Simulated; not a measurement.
# Sb2Cd2Br2S4, a composed functional: a self-consistent calculation at fixed positions

Program: an electronic-structure code (development build), plane waves with its own PAW datasets. The cell is a known structure type with other elements put in, at an estimated volume, with no exact symmetry. It was generated, and needn't be a real material. It carries a charge of +2 e.

## Input

Lengths are in Å, energies in eV and positions fractional. Keys for the starting density, mixing and convergence are left out.

```yaml
crystal:
  lattice:
    - [0.02131282, 3.97440913, -0.02140431]
    - [6.4957508, -1.95213205, 0.00399883]
    - [0.19824171, 0.05360873, -9.7056473]
  atoms:
    - { symbol: Sb, position: [0.30079, 0.572784, 0.305622] }
    - { symbol: Sb, position: [0.708084, 0.433664, 0.691545] }
    - { symbol: Cd, position: [0.995839, 0.999164, 0.006516] }
    - { symbol: Cd, position: [0.016741, 0.015934, 0.503217] }
    - { symbol: Br, position: [0.37878, 0.738872, 0.926954] }
    - { symbol: Br, position: [0.633478, 0.27331, 0.07686] }
    - { symbol: S, position: [0.360367, 0.690399, 0.556309] }
    - { symbol: S, position: [0.637463, 0.296334, 0.457682] }
    - { symbol: S, position: [0.909012, 0.823416, 0.26143] }
    - { symbol: S, position: [0.090253, 0.168062, 0.737123] }
kpoints:
  mp_grid: { grid: [5, 3, 2], shift: [0.5, 0.0, 0.0] }
magnetization:
  spin_polarized: false
scf:
  occupations: { method: fermi_dirac }
  lower_state_search: "off"
hamiltonian:
  pseudopotentials: { kind: paw }
  xc: { exchange: r2scan, correlation: pbesol }
total_charge: 2
basis:
  ecutwfc: 500
```

## Result

- Free energy: -38821.7107 eV per cell, -3882.1711 eV per atom (its zero depends on the PAW datasets)
- Energy extrapolated to zero smearing: -38821.5797 eV per cell
- Valence electrons: 106
- k-points at the start of the run: 16
- Spin: not polarised

Electrons near each atom are the smooth valence density's integral over a sphere (radii in Å: Sb 1.40, Cd 1.40, Br 1.40, S 1.32). The spheres may overlap, only waves up to 11 Å⁻¹ are summed, and the values aren't ionic charges.

| Atom | Electrons |
|---|---|
| Sb 1 | 12.70 |
| Sb 2 | 12.72 |
| Cd 3 | 18.48 |
| Cd 4 | 18.52 |
| Br 5 | 5.98 |
| Br 6 | 5.97 |
| S 7 | 5.16 |
| S 8 | 5.25 |
| S 9 | 5.21 |
| S 10 | 5.19 |

Long-wave Fourier components of the smooth valence density, as the integral over the cell of the density times exp(-iG·r), in electrons:

| h k l | d, Å | Re | Im |
|---|---|---|---|
| 0 0 1 | 9.705 | -9.63 | -0.15 |
| 0 1 0 | 6.505 | 12.8 | -1.23 |
| 0 1 1 | 5.457 | 19.6 | 1.84 |
| 0 1 -1 | 5.351 | -0.95 | 2.42 |
| 0 0 2 | 4.853 | 20.4 | -3.21 |
| 0 1 2 | 3.930 | 29.6 | -3.20 |
| 0 1 -2 | 3.850 | 48.3 | -1.22 |
| 1 0 0 | 3.812 | 20.3 | -0.83 |
| 1 -1 0 | 3.790 | 24.9 | 0.23 |
| 1 0 1 | 3.568 | -9.07 | 1.84 |
| 1 -1 1 | 3.535 | 10.2 | 0.12 |
| 1 0 -1 | 3.528 | 11.1 | 1.86 |
| 1 -1 -1 | 3.525 | -11.2 | 0.93 |
| 0 2 0 | 3.252 | 25.5 | -3.19 |

This state isn't known to be the ground state.
